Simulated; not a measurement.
# Ge4Zr2, PBEsol with spin-orbit coupling: a self-consistent calculation at fixed positions

Program: an electronic-structure code (development build), plane waves with its own PAW datasets. The cell is strained, with displaced atoms. It was generated, and needn't be a real material.

## Input

Lengths are in Å, energies in eV and positions fractional. Keys for the starting density, mixing and convergence are left out.

```yaml
crystal:
  lattice:
    - [3.841598, -0.011097, 0.042168]
    - [1.942726, -7.61761, 0.041997]
    - [-0.041849, 0.010503, -3.830324]
  atoms:
    - { symbol: Ge, position: [0.760413, 0.49599, 0.741354] }
    - { symbol: Ge, position: [0.26957, 0.492616, 0.265621] }
    - { symbol: Zr, position: [0.07432, 0.799562, 0.761178] }
    - { symbol: Zr, position: [0.887121, 0.217626, 0.23083] }
    - { symbol: Ge, position: [0.43759, 0.125965, 0.750794] }
    - { symbol: Ge, position: [0.543958, 0.887844, 0.256432] }
kpoints:
  mp_grid: { grid: [5, 3, 5], shift: [0.5, 0.0, 0.0] }
magnetization:
  noncollinear: true
  spin_orbit: true
scf:
  occupations: { method: fermi_dirac }
hamiltonian:
  pseudopotentials: { kind: paw_fr }
  xc: pbesol
basis:
  ecutwfc: 420
```

## Result

- Free energy: -25277.2976 eV per cell, -4212.8829 eV per atom (its zero depends on the PAW datasets)
- Energy extrapolated to zero smearing: -25277.2743 eV per cell
- Valence electrons: 80
- k-points at the start of the run: 38
- Spin: spinor wavefunctions, with every site's spin moment under 0.01 μB

Electrons near each atom are the smooth valence density's integral over a sphere (radii in Å: Ge 1.40, Zr 1.40). The spheres may overlap, only waves up to 11 Å⁻¹ are summed, and the values aren't ionic charges.

| Atom | Electrons |
|---|---|
| Ge 1 | 13.01 |
| Ge 2 | 13.01 |
| Zr 3 | 10.04 |
| Zr 4 | 10.11 |
| Ge 5 | 13.11 |
| Ge 6 | 13.13 |

Long-wave Fourier components of the smooth valence density, as its integral over the cell times exp(-iG·r), in electrons:

| h k l | d, Å | Re | Im |
|---|---|---|---|
| 0 1 0 | 7.612 | -1.62 | -2.06 |
| 0 0 1 | 3.830 | -0.59 | 0.05 |
| 0 2 0 | 3.806 | 10.3 | 2.83 |
| 1 1 0 | 3.729 | -8.37 | 0.41 |
| 1 0 0 | 3.719 | -8.80 | 0.41 |
| 0 1 -1 | 3.429 | 0.78 | -0.69 |
| 0 1 1 | 3.414 | 2.47 | -0.53 |
| 1 2 0 | 3.071 | -13.4 | 0.13 |
| 1 -1 0 | 3.054 | -12.2 | -1.71 |
| 0 2 -1 | 2.707 | -15.8 | 0.43 |
| 1 1 -1 | 2.702 | -2.98 | 1.29 |
| 1 0 -1 | 2.695 | 7.61 | -2.21 |
| 0 2 1 | 2.692 | 11.2 | -1.52 |
| 1 1 1 | 2.642 | 5.03 | -1.94 |

This state isn't known to be the ground state.
